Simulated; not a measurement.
# Se3In2Cl2F5, r2SCAN: a self-consistent calculation at fixed positions

Program: an electronic-structure code (development build), plane waves with its own PAW datasets. The cell is a known structure type with other elements put in, then strained and with its atoms displaced. It was generated, and needn't be a real material.

## Input

Lengths are in Å, energies in eV and positions fractional. Keys for the starting density, mixing and convergence are left out.

```yaml
crystal:
  lattice:
    - [0.001577, 4.10643, 0.000918]
    - [4.107129, 0.001577, 0.006597]
    - [2.03494, 2.051301, -12.101053]
  atoms:
    - { symbol: Se, position: [0.498946, 0.508166, 0.001561] }
    - { symbol: Se, position: [0.333321, 0.341065, 0.319812] }
    - { symbol: Se, position: [0.65835, 0.667758, 0.680573] }
    - { symbol: In, position: [0.095249, 0.06347, 0.835071] }
    - { symbol: In, position: [0.913606, 0.902449, 0.168438] }
    - { symbol: Cl, position: [0.207569, 0.204157, 0.591699] }
    - { symbol: Cl, position: [0.797499, 0.794157, 0.416226] }
    - { symbol: F, position: [0.587355, 0.098717, 0.815472] }
    - { symbol: F, position: [0.095036, 0.601762, 0.819728] }
    - { symbol: F, position: [0.394003, 0.924783, 0.186201] }
    - { symbol: F, position: [0.909393, 0.413582, 0.184167] }
    - { symbol: F, position: [0.015144, 0.979964, 0.998207] }
kpoints:
  mp_grid: { grid: [5, 5, 2], shift: [0.0, 0.0, 0.0] }
magnetization:
  spin_polarized: false
scf:
  occupations: { method: fermi_dirac }
  lower_state_search: "off"
hamiltonian:
  pseudopotentials: { kind: paw }
  xc: r2scan
basis:
  ecutwfc: 500
```

## Result

- Free energy: -33868.7996 eV per cell, -2822.4000 eV per atom (its zero depends on the PAW datasets)
- Energy extrapolated to zero smearing: -33868.5887 eV per cell
- Valence electrons: 123
- k-points at the start of the run: 26
- Spin: not polarised

Electrons near each atom are the smooth valence density's integral over a sphere (radii in Å: Se 1.40, In 1.40, Cl 1.28, F 0.96). The spheres may overlap, only waves up to 11 Å⁻¹ are summed, and the values aren't ionic charges.

| Atom | Electrons |
|---|---|
| Se 1 | 14.73 |
| Se 2 | 14.54 |
| Se 3 | 14.53 |
| In 4 | 11.68 |
| In 5 | 11.53 |
| Cl 6 | 6.02 |
| Cl 7 | 6.01 |
| F 8 | 6.78 |
| F 9 | 6.79 |
| F 10 | 6.77 |
| F 11 | 6.78 |
| F 12 | 6.80 |

Long-wave Fourier components of the smooth valence density, as its integral over the cell times exp(-iG·r), in electrons:

| h k l | d, Å | Re | Im |
|---|---|---|---|
| 0 0 1 | 12.105 | 21.4 | -0.01 |
| 0 0 2 | 6.052 | -20.5 | 0.21 |
| 0 1 0 | 4.051 | -0.98 | 3.24 |
| 1 0 0 | 4.049 | -1.70 | -2.22 |
| 1 0 1 | 4.048 | -1.89 | -2.37 |
| 0 1 1 | 4.047 | -3.09 | 3.33 |
| 0 0 3 | 4.035 | 2.71 | 0.88 |
| 0 1 -1 | 3.665 | 11.8 | 0.41 |
| 1 0 -1 | 3.660 | 10.9 | -0.08 |
| 1 0 2 | 3.659 | 12.2 | 0.84 |
| 0 1 2 | 3.656 | 9.88 | 1.38 |
| 0 1 -2 | 3.137 | -18.6 | 0.17 |
| 1 0 -2 | 3.132 | -19.0 | -0.17 |
| 1 0 3 | 3.131 | -17.5 | 0.92 |

This state isn't known to be the ground state.
